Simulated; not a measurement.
# Sb4Te2O10, LDA: a self-consistent calculation at fixed positions

Program: an electronic-structure code (development build), plane waves with its own PAW datasets. The cell is a known structure type with other elements put in, at an estimated volume. It was generated, and needn't be a real material.

## Input

Lengths are in Å, energies in eV and positions fractional. Keys for the starting density, mixing and convergence are left out.

```yaml
crystal:
  lattice:
    - [0.0, 5.047236, 0.0]
    - [9.472782, -2.523618, 0.0]
    - [0.519952, 0.0, -5.769082]
  atoms:
    - { symbol: Sb, position: [0.88154, 0.32252, 0.8486] }
    - { symbol: Sb, position: [0.55902, 0.67748, 0.6514] }
    - { symbol: Sb, position: [0.11846, 0.67748, 0.1514] }
    - { symbol: Sb, position: [0.44098, 0.32252, 0.3486] }
    - { symbol: Te, position: [0.37157, 0.0, 0.75] }
    - { symbol: Te, position: [0.62843, 0.0, 0.25] }
    - { symbol: O, position: [0.0412, 0.0, 0.75] }
    - { symbol: O, position: [0.9588, 0.0, 0.25] }
    - { symbol: O, position: [0.5673, 0.1434, 0.978] }
    - { symbol: O, position: [0.4239, 0.8566, 0.522] }
    - { symbol: O, position: [0.4327, 0.8566, 0.022] }
    - { symbol: O, position: [0.5761, 0.1434, 0.478] }
    - { symbol: O, position: [0.6204, 0.4124, 0.6488] }
    - { symbol: O, position: [0.208, 0.5876, 0.8512] }
    - { symbol: O, position: [0.3796, 0.5876, 0.3512] }
    - { symbol: O, position: [0.792, 0.4124, 0.1488] }
kpoints:
  mp_grid: { grid: [4, 2, 3], shift: [0.0, 0.5, 0.5] }
magnetization:
  spin_polarized: false
scf:
  occupations: { method: cold, width: 0.0346 }
  lower_state_search: "off"
hamiltonian:
  pseudopotentials: { kind: paw }
  xc: lda
basis:
  ecutwfc: 420
```

## Result

- Free energy: -44537.7198 eV per cell, -2783.6075 eV per atom (its zero depends on the PAW datasets)
- Energy extrapolated to zero smearing: -44537.7198 eV per cell
- Valence electrons: 152
- k-points at the start of the run: 12
- Spin: not polarised

Electrons near each atom are the smooth valence density's integral over a sphere (radii in Å: Sb 1.40, Te 1.40, O 0.95). The spheres may overlap, only waves up to 11 Å⁻¹ are summed, and the values aren't ionic charges.

| Atom | Electrons |
|---|---|
| Sb 1 | 13.03 |
| Sb 2 | 13.03 |
| Sb 3 | 13.03 |
| Sb 4 | 13.03 |
| Te 5 | 15.21 |
| Te 6 | 15.21 |
| O 7 | 5.81 |
| O 8 | 5.81 |
| O 9 | 5.73 |
| O 10 | 5.73 |
| O 11 | 5.73 |
| O 12 | 5.73 |
| O 13 | 5.59 |
| O 14 | 5.59 |
| O 15 | 5.59 |
| O 16 | 5.59 |

Long-wave Fourier components of the smooth valence density, as its integral over the cell times exp(-iG·r), in electrons:

| h k l | d, Å | Re | Im |
|---|---|---|---|
| 0 1 0 | 9.434 | 11.5 | 0.00 |
| 1 0 0 | 4.876 | -35.7 | 0.00 |
| 1 -1 0 | 4.876 | -35.7 | 0.00 |
| 0 2 0 | 4.717 | 12.1 | 0.00 |
| 1 1 0 | 3.937 | 10.5 | 0.00 |
| 1 -2 0 | 3.937 | 10.5 | 0.00 |
| 1 0 1 | 3.767 | 28.4 | 0.00 |
| 1 -1 -1 | 3.767 | -28.4 | 0.00 |
| 1 0 -1 | 3.682 | 22.0 | 0.00 |
| 1 -1 1 | 3.682 | -22.0 | 0.00 |
| 1 1 1 | 3.340 | 39.0 | 0.00 |
| 1 -2 -1 | 3.340 | -39.0 | 0.00 |
| 1 1 -1 | 3.170 | -41.8 | 0.00 |
| 1 -2 1 | 3.170 | 41.8 | 0.00 |

This state isn't known to be the ground state.
